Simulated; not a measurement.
# Cr2Cs2Pb6, LDA with spin-orbit coupling: a self-consistent calculation at fixed positions

Program: an electronic-structure code (development build), plane waves with its own PAW datasets. The cell is a known structure type with other elements put in, at an estimated volume. It was generated, and needn't be a real material.

## Input

Lengths are in Å, energies in eV and positions fractional. Keys for the starting density, mixing and convergence are left out.

```yaml
crystal:
  lattice:
    - [3.74606, 6.488365, 0.0]
    - [-3.74606, 6.488365, 0.0]
    - [-3.74606, 2.162783, 6.867944]
  atoms:
    - { symbol: Cr, position: [0.35412, 0.29176, 0.06236] }
    - { symbol: Cr, position: [0.64588, 0.70824, 0.93764] }
    - { symbol: Cs, position: [0.14523, 0.70954, 0.43569] }
    - { symbol: Cs, position: [0.85477, 0.29046, 0.56431] }
    - { symbol: Pb, position: [0.55162, 0.17986, 0.75906] }
    - { symbol: Pb, position: [0.26852, 0.79256, 0.75906] }
    - { symbol: Pb, position: [0.93892, 0.50946, 0.75906] }
    - { symbol: Pb, position: [0.44838, 0.82014, 0.24094] }
    - { symbol: Pb, position: [0.73148, 0.20744, 0.24094] }
    - { symbol: Pb, position: [0.06108, 0.49054, 0.24094] }
kpoints:
  mp_grid: { grid: [3, 4, 3], shift: [0.5, 0.5, 0.5] }
magnetization:
  noncollinear: true
  spin_orbit: true
scf:
  occupations: { method: fermi_dirac }
hamiltonian:
  pseudopotentials: { kind: paw_fr }
  xc: lda
basis:
  ecutwfc: 420
```

## Result

- Free energy: -87487.9906 eV per cell, -8748.7991 eV per atom (its zero depends on the PAW datasets)
- Energy extrapolated to zero smearing: -87487.7654 eV per cell
- Valence electrons: 130
- k-points at the start of the run: 18
- Spin: spinor wavefunctions, with every site's spin moment under 0.01 μB

Electrons near each atom are the smooth valence density's integral over a sphere (radii in Å: Cr 1.40, Cs 1.40, Pb 1.40). The spheres may overlap, only waves up to 11 Å⁻¹ are summed, and the values aren't ionic charges.

| Atom | Electrons |
|---|---|
| Cr 1 | 12.97 |
| Cr 2 | 12.97 |
| Cs 3 | 6.84 |
| Cs 4 | 6.84 |
| Pb 5 | 12.10 |
| Pb 6 | 12.10 |
| Pb 7 | 12.10 |
| Pb 8 | 12.10 |
| Pb 9 | 12.10 |
| Pb 10 | 12.10 |

Long-wave Fourier components of the smooth valence density, as its integral over the cell times exp(-iG·r), in electrons:

| h k l | d, Å | Re | Im |
|---|---|---|---|
| 0 0 1 | 6.868 | 14.9 | 0.00 |
| 0 1 1 | 6.189 | -10.4 | 0.00 |
| 1 0 0 | 6.189 | -10.4 | 0.00 |
| 1 1 0 | 6.189 | -10.4 | 0.00 |
| 0 1 0 | 5.490 | -16.5 | 0.00 |
| 1 0 -1 | 5.490 | -16.5 | 0.00 |
| 1 1 1 | 5.490 | -16.5 | 0.00 |
| 0 1 2 | 4.034 | -21.6 | 0.00 |
| 1 1 -1 | 4.034 | -21.6 | 0.00 |
| 1 0 1 | 4.034 | -21.6 | 0.00 |
| 1 2 1 | 3.746 | 3.31 | 0.00 |
| 1 -1 -1 | 3.746 | 3.32 | 0.00 |
| 2 1 0 | 3.746 | 3.31 | 0.00 |
| 0 1 -1 | 3.478 | 3.23 | 0.00 |

A later search on this cell and these settings reached a lower state, so the state above isn't the ground state.
